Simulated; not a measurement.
# Ga2B2O6, PBE: a self-consistent calculation at fixed positions

Program: an electronic-structure code (development build), plane waves with its own PAW datasets. The cell is strained, with displaced atoms. It was generated, and needn't be a real material.

## Input

Lengths are in Å, energies in eV and positions fractional. Keys for the starting density, mixing and convergence are left out.

```yaml
crystal:
  lattice:
    - [2.270313, 3.892734, 0.032709]
    - [-2.286208, 3.901911, -0.075662]
    - [0.117513, -2.623894, 4.861889]
  atoms:
    - { symbol: Ga, position: [0.009569, 0.978238, 0.99976] }
    - { symbol: Ga, position: [0.505492, 0.488134, 0.506929] }
    - { symbol: B, position: [0.25057, 0.270736, 0.739899] }
    - { symbol: B, position: [0.743413, 0.769536, 0.26625] }
    - { symbol: O, position: [0.560772, 0.946093, 0.74341] }
    - { symbol: O, position: [0.250948, 0.553787, 0.750164] }
    - { symbol: O, position: [0.947453, 0.26092, 0.745997] }
    - { symbol: O, position: [0.435605, 0.068924, 0.257401] }
    - { symbol: O, position: [0.769537, 0.449705, 0.249293] }
    - { symbol: O, position: [0.039104, 0.770806, 0.245961] }
kpoints:
  mp_grid: { grid: [5, 5, 4], shift: [0.5, 0.0, 0.5] }
magnetization:
  spin_polarized: false
scf:
  occupations: { method: fermi_dirac }
  lower_state_search: "off"
hamiltonian:
  pseudopotentials: { kind: paw }
  xc: pbe
basis:
  ecutwfc: 420
```

## Result

- Free energy: -11287.6091 eV per cell, -1128.7609 eV per atom (its zero depends on the PAW datasets)
- Energy extrapolated to zero smearing: -11287.6091 eV per cell
- Valence electrons: 68
- k-points at the start of the run: 50
- Spin: not polarised

Electrons near each atom are the smooth valence density's integral over a sphere (radii in Å: Ga 1.40, B 1.15, O 0.95). The spheres may overlap, only waves up to 11 Å⁻¹ are summed, and the values aren't ionic charges.

| Atom | Electrons |
|---|---|
| Ga 1 | 12.88 |
| Ga 2 | 12.79 |
| B 3 | 5.55 |
| B 4 | 5.38 |
| O 5 | 5.88 |
| O 6 | 6.09 |
| O 7 | 5.90 |
| O 8 | 5.95 |
| O 9 | 5.94 |
| O 10 | 5.93 |

Long-wave Fourier components of the smooth valence density, as its integral over the cell times exp(-iG·r), in electrons:

| h k l | d, Å | Re | Im |
|---|---|---|---|
| 0 0 1 | 4.843 | -0.76 | 0.47 |
| 1 0 0 | 3.823 | 0.89 | 0.06 |
| 1 1 -1 | 3.774 | 0.97 | -0.04 |
| 0 1 0 | 3.757 | 0.01 | 0.23 |
| 0 1 -1 | 3.530 | 12.9 | 3.77 |
| 1 1 0 | 3.419 | 12.1 | 1.36 |
| 1 0 -1 | 3.404 | 13.4 | 0.15 |
| 1 0 1 | 2.714 | 22.0 | -1.86 |
| 1 1 -2 | 2.671 | 22.1 | 1.72 |
| 0 1 1 | 2.611 | 20.4 | 0.72 |
| 0 0 2 | 2.422 | -8.73 | -1.00 |
| 0 1 -2 | 2.391 | 0.04 | -0.03 |
| 1 1 1 | 2.318 | 0.18 | 0.95 |
| 1 0 -2 | 2.297 | -0.76 | -0.62 |

This state isn't known to be the ground state.
